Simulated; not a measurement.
# SrO6GeTe, PBE: a self-consistent calculation at fixed positions

Program: an electronic-structure code (development build), plane waves with its own PAW datasets. The cell is strained, with displaced atoms. It was generated, and needn't be a real material.

## Input

Lengths are in Å, energies in eV and positions fractional. Keys for the starting density, mixing and convergence are left out.

```yaml
crystal:
  lattice:
    - [2.543267, 4.437935, 0.003675]
    - [-2.539039, 4.435495, -0.036904]
    - [0.043289, -0.020466, 5.407856]
  atoms:
    - { symbol: Sr, position: [0.02515, 0.946138, 0.970605] }
    - { symbol: O, position: [0.425551, 0.628462, 0.265663] }
    - { symbol: O, position: [0.001703, 0.387567, 0.319743] }
    - { symbol: O, position: [0.600994, 0.977197, 0.288064] }
    - { symbol: O, position: [0.979665, 0.621112, 0.722853] }
    - { symbol: O, position: [0.590802, 0.35917, 0.71532] }
    - { symbol: O, position: [0.39523, 0.971214, 0.718656] }
    - { symbol: Ge, position: [0.604521, 0.694155, 0.524063] }
    - { symbol: Te, position: [0.377074, 0.299288, 0.539053] }
kpoints:
  mp_grid: { grid: [4, 4, 4], shift: [0.0, 0.5, 0.0] }
magnetization:
  spin_polarized: false
scf:
  occupations: { method: fermi_dirac }
  lower_state_search: "off"
hamiltonian:
  pseudopotentials: { kind: paw }
  xc: pbe
basis:
  ecutwfc: 420
```

## Result

- Free energy: -18218.8262 eV per cell, -2024.3140 eV per atom (its zero depends on the PAW datasets)
- Energy extrapolated to zero smearing: -18218.8261 eV per cell
- Valence electrons: 76
- k-points at the start of the run: 32
- Spin: not polarised

Electrons near each atom are the smooth valence density's integral over a sphere (radii in Å: Sr 1.40, O 0.95, Ge 1.40, Te 1.40). The spheres may overlap, only waves up to 11 Å⁻¹ are summed, and the values aren't ionic charges.

| Atom | Electrons |
|---|---|
| Sr 1 | 8.13 |
| O 2 | 5.66 |
| O 3 | 5.57 |
| O 4 | 5.71 |
| O 5 | 5.71 |
| O 6 | 6.09 |
| O 7 | 5.99 |
| Ge 8 | 14.82 |
| Te 9 | 15.74 |

Long-wave Fourier components of the smooth valence density, as the integral over the cell of the density times exp(-iG·r), in electrons:

| h k l | d, Å | Re | Im |
|---|---|---|---|
| 0 0 1 | 5.407 | -24.4 | 6.41 |
| 1 1 0 | 4.437 | -8.76 | -0.82 |
| 1 0 0 | 4.412 | -17.7 | -1.42 |
| 0 1 0 | 4.408 | -5.72 | 3.24 |
| 0 1 -1 | 3.446 | 11.2 | 2.71 |
| 1 1 -1 | 3.443 | 19.0 | 2.71 |
| 1 0 1 | 3.436 | 21.5 | -1.84 |
| 1 1 1 | 3.417 | 11.1 | 2.37 |
| 1 0 -1 | 3.401 | 19.0 | 0.58 |
| 0 1 1 | 3.387 | 13.7 | 2.42 |
| 0 0 2 | 2.704 | -2.28 | -3.89 |
| 2 1 0 | 2.558 | 5.92 | 2.81 |
| 1 2 0 | 2.555 | 12.2 | 1.15 |
| 1 -1 0 | 2.541 | 7.32 | -0.69 |

This state isn't known to be the ground state.
